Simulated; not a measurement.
# GdAs, a composed functional: a self-consistent calculation at fixed positions

Program: an electronic-structure code (development build), plane waves with its own PAW datasets. The cell is a known structure type with other elements put in, at an estimated volume. It was generated, and needn't be a real material.

## Input

Lengths are in Å, energies in eV and positions fractional. Keys for the starting density, mixing and convergence are left out.

```yaml
crystal:
  lattice:
    - [0.0, 3.02422, 3.02422]
    - [3.02422, 0.0, 3.02422]
    - [3.02422, 3.02422, 0.0]
  atoms:
    - { symbol: Gd, position: [0.0, 0.0, 0.0] }
    - { symbol: As, position: [0.5, 0.5, 0.5] }
kpoints:
  mp_grid: { grid: [5, 5, 5], shift: [0.0, 0.0, 0.0] }
magnetization:
  spin_polarized: false
scf:
  occupations: { method: fermi_dirac, width: 0.0422 }
  lower_state_search: "off"
hamiltonian:
  pseudopotentials: { kind: paw }
  xc: { exchange: { slater: 0.46, b88: 0.54 }, correlation: pbe }
basis:
  ecutwfc: 420
```

## Result

- Free energy: -14021.9936 eV per cell, -7010.9968 eV per atom (its zero depends on the PAW datasets)
- Energy extrapolated to zero smearing: -14021.8409 eV per cell
- Valence electrons: 33
- k-points at the start of the run: 10
- Spin: not polarised

Electrons near each atom are the smooth valence density's integral over a sphere (radii in Å: Gd 1.40, As 1.40). The spheres may overlap, only waves up to 11 Å⁻¹ are summed, and the values aren't ionic charges.

| Atom | Electrons |
|---|---|
| Gd 1 | 15.75 |
| As 2 | 14.06 |

Long-wave Fourier components of the smooth valence density, as its integral over the cell times exp(-iG·r), in electrons:

| h k l | d, Å | Re | Im |
|---|---|---|---|
| 0 0 1 | 3.492 | 0.71 | 0.00 |
| 0 1 0 | 3.492 | 0.71 | 0.00 |
| 1 0 0 | 3.492 | 0.71 | 0.00 |
| 1 1 1 | 3.492 | 0.71 | 0.00 |
| 0 1 1 | 3.024 | 20.7 | 0.00 |
| 1 0 1 | 3.024 | 20.7 | 0.00 |
| 1 1 0 | 3.024 | 20.7 | 0.00 |
| 0 1 -1 | 2.138 | 14.9 | 0.00 |
| 1 0 -1 | 2.138 | 14.9 | 0.00 |
| 1 1 2 | 2.138 | 14.9 | 0.00 |
| 1 2 1 | 2.138 | 14.9 | 0.00 |
| 1 -1 0 | 2.138 | 14.9 | 0.00 |
| 2 1 1 | 2.138 | 14.9 | 0.00 |
| 1 1 -1 | 1.824 | -0.73 | 0.00 |

This state isn't known to be the ground state.
